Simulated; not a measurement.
# SrB5, PBE: a self-consistent calculation at fixed positions

Program: an electronic-structure code (development build), plane waves with its own PAW datasets. The cell is a crystal's, with a point defect. It was generated, and needn't be a real material.

## Input

Lengths are in Å, energies in eV and positions fractional. Keys for the starting density, mixing and convergence are left out.

```yaml
crystal:
  lattice:
    - [4.170464, -0.073577, 0.015798]
    - [-0.073577, 4.152895, -0.075279]
    - [0.015798, -0.075279, 4.021037]
  atoms:
    - { symbol: Sr, position: [0.99541, 0.001608, 0.007656] }
    - { symbol: B, position: [0.497821, 0.512158, 0.205393] }
    - { symbol: B, position: [0.49243, 0.48441, 0.781121] }
    - { symbol: B, position: [0.812645, 0.527864, 0.515547] }
    - { symbol: B, position: [0.505479, 0.200493, 0.529143] }
    - { symbol: B, position: [0.494758, 0.804827, 0.488113] }
kpoints:
  mp_grid: { grid: [4, 4, 5], shift: [0.5, 0.0, 0.0] }
magnetization:
  spin_polarized: false
scf:
  occupations: { method: fermi_dirac }
  lower_state_search: "off"
hamiltonian:
  pseudopotentials: { kind: paw }
  xc: pbe
basis:
  ecutwfc: 420
```

## Result

- Free energy: -4322.5911 eV per cell, -720.4318 eV per atom (its zero depends on the PAW datasets)
- Energy extrapolated to zero smearing: -4322.5672 eV per cell
- Valence electrons: 25
- k-points at the start of the run: 40
- Spin: not polarised

Electrons near each atom are the smooth valence density's integral over a sphere (radii in Å: Sr 1.40, B 1.15). The spheres may overlap, only waves up to 11 Å⁻¹ are summed, and the values aren't ionic charges.

| Atom | Electrons |
|---|---|
| Sr 1 | 8.11 |
| B 2 | 3.26 |
| B 3 | 3.53 |
| B 4 | 3.06 |
| B 5 | 3.48 |
| B 6 | 3.41 |

Long-wave Fourier components of the smooth valence density, as its integral over the cell times exp(-iG·r), in electrons:

| h k l | d, Å | Re | Im |
|---|---|---|---|
| 1 0 0 | 4.168 | -1.03 | 1.93 |
| 0 1 0 | 4.149 | 1.70 | 0.22 |
| 0 0 1 | 4.019 | 1.24 | 0.17 |
| 1 -1 0 | 2.994 | 6.10 | -1.16 |
| 0 1 -1 | 2.941 | 3.56 | 0.08 |
| 1 0 1 | 2.903 | 5.90 | -1.50 |
| 1 1 0 | 2.890 | 5.54 | -0.86 |
| 1 0 -1 | 2.884 | 5.98 | -0.73 |
| 0 1 1 | 2.835 | 4.68 | -0.61 |
| 1 -1 1 | 2.438 | 5.38 | 0.95 |
| 1 1 -1 | 2.370 | 5.16 | 1.02 |
| 1 -1 -1 | 2.366 | 4.01 | 0.99 |
| 1 1 1 | 2.324 | 4.13 | 0.43 |
| 2 0 0 | 2.084 | 4.67 | 0.52 |

This state isn't known to be the ground state.
